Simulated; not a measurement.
# As3In2O6, PBE: a self-consistent calculation at fixed positions

Program: an electronic-structure code (development build), plane waves with its own PAW datasets. The cell is a known structure type with other elements put in, at an estimated volume. It was generated, and needn't be a real material.

## Input

Lengths are in Å, energies in eV and positions fractional. Keys for the starting density, mixing and convergence are left out.

```yaml
crystal:
  lattice:
    - [0.0, 3.832343, 0.0]
    - [3.832343, 0.0, 0.0]
    - [1.916171, 1.916171, -9.9333]
  atoms:
    - { symbol: As, position: [0.5, 0.5, 0.0] }
    - { symbol: As, position: [0.3167, 0.3167, 0.3666] }
    - { symbol: As, position: [0.6833, 0.6833, 0.6334] }
    - { symbol: In, position: [0.1019, 0.1019, 0.7962] }
    - { symbol: In, position: [0.8981, 0.8981, 0.2038] }
    - { symbol: O, position: [0.584, 0.084, 0.832] }
    - { symbol: O, position: [0.084, 0.584, 0.832] }
    - { symbol: O, position: [0.416, 0.916, 0.168] }
    - { symbol: O, position: [0.916, 0.416, 0.168] }
    - { symbol: O, position: [0.2, 0.2, 0.6] }
    - { symbol: O, position: [0.8, 0.8, 0.4] }
kpoints:
  mp_grid: { grid: [5, 5, 2], shift: [0.5, 0.5, 0.5] }
magnetization:
  spin_polarized: false
scf:
  occupations: { method: gaussian, width: 0.0766 }
  lower_state_search: "off"
hamiltonian:
  pseudopotentials: { kind: paw }
  xc: pbe
basis:
  ecutwfc: 420
```

## Result

- Free energy: -29154.6462 eV per cell, -2650.4224 eV per atom (its zero depends on the PAW datasets)
- Energy extrapolated to zero smearing: -29154.6419 eV per cell
- Valence electrons: 107
- k-points at the start of the run: 15
- Spin: not polarised

Electrons near each atom are the smooth valence density's integral over a sphere (radii in Å: As 1.40, In 1.40, O 0.95). The spheres may overlap, only waves up to 11 Å⁻¹ are summed, and the values aren't ionic charges.

| Atom | Electrons |
|---|---|
| As 1 | 13.39 |
| As 2 | 13.40 |
| As 3 | 13.40 |
| In 4 | 12.62 |
| In 5 | 12.62 |
| O 6 | 5.72 |
| O 7 | 5.72 |
| O 8 | 5.72 |
| O 9 | 5.72 |
| O 10 | 5.54 |
| O 11 | 5.54 |

Long-wave Fourier components of the smooth valence density, as its integral over the cell times exp(-iG·r), in electrons:

| h k l | d, Å | Re | Im |
|---|---|---|---|
| 0 0 1 | 9.933 | 4.17 | 0.00 |
| 0 0 2 | 4.967 | -15.2 | 0.00 |
| 0 1 0 | 3.763 | -3.03 | 0.00 |
| 0 1 1 | 3.763 | -3.03 | 0.00 |
| 1 0 0 | 3.763 | -3.03 | 0.00 |
| 1 0 1 | 3.763 | -3.03 | 0.00 |
| 0 1 -1 | 3.317 | -3.81 | 0.00 |
| 1 0 -1 | 3.317 | -3.81 | 0.00 |
| 0 1 2 | 3.317 | -3.81 | 0.00 |
| 1 0 2 | 3.317 | -3.81 | 0.00 |
| 0 0 3 | 3.311 | -1.01 | 0.00 |
| 0 1 3 | 2.758 | -31.2 | 0.00 |
| 0 1 -2 | 2.758 | -31.2 | 0.00 |
| 1 0 3 | 2.758 | -31.2 | 0.00 |

This state isn't known to be the ground state.
